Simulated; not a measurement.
# MoHSiAs, a composed functional: a self-consistent calculation at fixed positions

Program: an electronic-structure code (development build), plane waves with its own PAW datasets. The cell is a known structure type with other elements put in, at an estimated volume. It was generated, and needn't be a real material.

## Input

Lengths are in Å, energies in eV and positions fractional. Keys for the starting density, mixing and convergence are left out.

```yaml
crystal:
  lattice:
    - [3.94556992, 0.0, 0.0]
    - [-1.97278546, 3.41696512, 0.0]
    - [0.0, 0.0, 4.83420584]
  atoms:
    - { symbol: Mo, position: [0.0, 0.0, 0.0] }
    - { symbol: H, position: [0.6667, 0.3333, 0.8759] }
    - { symbol: Si, position: [0.3333, 0.6667, 0.4555] }
    - { symbol: As, position: [0.6667, 0.3333, 0.5423] }
kpoints:
  mp_grid: { grid: [3, 3, 2], shift: [0, 0, 0] }
magnetization:
  spin_polarized: false
scf:
  occupations: { method: fermi_dirac, width: 0.0623 }
hamiltonian:
  pseudopotentials: { kind: paw }
  xc: { exchange: pbe, correlation: pbe, exx: { coeff: 0.088 } }
basis:
  ecutwfc: 420
```

## Result

The hybrid ran on the mesh above. Its free energy and density were then corrected to a 5×5×4 mesh, by adding the change that a PBE run showed between the two meshes.

- Free energy: -10459.1715 eV per cell, -2614.7929 eV per atom (its zero depends on the PAW datasets)
- Valence electrons: 34
- k-points at the start of the run: 8
- Spin: not polarised

Electrons near each atom are the smooth valence density's integral over a sphere (radii in Å: Mo 1.40, H 0.66, Si 1.40, As 1.40). The spheres may overlap, only waves up to 11 Å⁻¹ are summed, and the values aren't ionic charges.

| Atom | Electrons |
|---|---|
| Mo 1 | 12.14 |
| H 2 | 0.66 |
| Si 3 | 3.47 |
| As 4 | 14.44 |

Long-wave Fourier components of the smooth valence density, as its integral over the cell times exp(-iG·r), in electrons:

| h k l | d, Å | Re | Im |
|---|---|---|---|
| 0 0 1 | 4.834 | -3.00 | 3.17 |
| 0 1 0 | 3.417 | 2.21 | -8.70 |
| 1 0 0 | 3.417 | 2.21 | 8.70 |
| 1 -1 0 | 3.417 | 2.20 | -8.70 |
| 0 1 1 | 2.790 | 14.5 | 5.60 |
| 0 1 -1 | 2.790 | 9.10 | 8.29 |
| 1 0 1 | 2.790 | 9.10 | -8.29 |
| 1 0 -1 | 2.790 | 14.5 | -5.60 |
| 1 -1 1 | 2.790 | 14.5 | 5.60 |
| 1 -1 -1 | 2.790 | 9.11 | 8.29 |
| 0 0 2 | 2.417 | 13.5 | -3.62 |
| 0 1 2 | 1.973 | -1.62 | -3.68 |
| 0 1 -2 | 1.973 | 3.88 | -6.87 |
| 1 0 2 | 1.973 | 3.88 | 6.87 |

This state isn't known to be the ground state.
